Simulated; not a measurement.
# Ca2Al2F9, a composed functional: a self-consistent calculation at fixed positions

Program: an electronic-structure code (development build), plane waves with its own PAW datasets. The cell is a crystal's, with a point defect. It was generated, and needn't be a real material.

## Input

Lengths are in Å, energies in eV and positions fractional. Keys for the starting density, mixing and convergence are left out.

```yaml
crystal:
  lattice:
    - [4.347243, 3.158105, -0.010039]
    - [4.317056, -3.116473, -0.013093]
    - [3.111118, 0.011645, -6.564164]
  atoms:
    - { symbol: Ca, position: [0.591319, 0.433558, 0.740353] }
    - { symbol: Ca, position: [0.431972, 0.511344, 0.2619] }
    - { symbol: Al, position: [0.0195, 0.968204, 0.997975] }
    - { symbol: Al, position: [0.999475, 0.030045, 0.47849] }
    - { symbol: F, position: [0.975048, 0.047636, 0.764951] }
    - { symbol: F, position: [0.080446, 0.923816, 0.259919] }
    - { symbol: F, position: [0.717901, 0.334809, 0.017017] }
    - { symbol: F, position: [0.710138, 0.254502, 0.48472] }
    - { symbol: F, position: [0.275372, 0.766275, 0.541056] }
    - { symbol: F, position: [0.74831, 0.78539, 0.098873] }
    - { symbol: F, position: [0.235096, 0.225521, 0.388002] }
    - { symbol: F, position: [0.22525, 0.175827, 0.903082] }
    - { symbol: F, position: [0.816297, 0.711622, 0.595455] }
kpoints:
  mp_grid: { grid: [4, 4, 3], shift: [0.5, 0.5, 0.0] }
magnetization:
  spin_polarized: false
scf:
  occupations: { method: cold, width: 0.2066 }
  lower_state_search: "off"
hamiltonian:
  pseudopotentials: { kind: paw }
  xc: { exchange: slater, correlation: pbe }
total_charge: 1
basis:
  ecutwfc: 420
```

## Result

- Free energy: -11585.2308 eV per cell, -891.1716 eV per atom (its zero depends on the PAW datasets)
- Energy extrapolated to zero smearing: -11585.2308 eV per cell
- Valence electrons: 88
- k-points at the start of the run: 24
- Spin: not polarised

Electrons near each atom are the smooth valence density's integral over a sphere (radii in Å: Ca 1.40, Al 1.40, F 0.96). The spheres may overlap, only waves up to 11 Å⁻¹ are summed, and the values aren't ionic charges.

| Atom | Electrons |
|---|---|
| Ca 1 | 8.74 |
| Ca 2 | 8.79 |
| Al 3 | 4.57 |
| Al 4 | 5.33 |
| F 5 | 6.77 |
| F 6 | 6.75 |
| F 7 | 6.68 |
| F 8 | 6.78 |
| F 9 | 6.72 |
| F 10 | 6.68 |
| F 11 | 6.80 |
| F 12 | 6.75 |
| F 13 | 6.70 |

Long-wave Fourier components of the smooth valence density, as its integral over the cell times exp(-iG·r), in electrons:

| h k l | d, Å | Re | Im |
|---|---|---|---|
| 0 0 1 | 6.556 | -7.29 | -0.42 |
| 1 0 0 | 4.916 | 1.68 | 4.69 |
| 0 1 0 | 4.872 | 1.09 | -6.67 |
| 1 0 1 | 4.569 | -7.72 | 9.44 |
| 0 1 1 | 4.539 | 6.25 | -4.55 |
| 1 1 1 | 4.261 | -0.48 | -1.87 |
| 1 1 0 | 3.910 | 21.2 | -4.90 |
| 1 0 -1 | 3.505 | 7.70 | 3.48 |
| 0 1 -1 | 3.487 | -2.75 | -5.74 |
| 1 1 2 | 3.310 | -7.54 | -2.90 |
| 0 0 2 | 3.278 | 0.84 | -0.56 |
| 1 0 2 | 3.147 | 17.9 | 9.26 |
| 0 1 2 | 3.139 | 23.3 | 1.83 |
| 1 -1 0 | 3.137 | 23.1 | -13.6 |

This state isn't known to be the ground state.
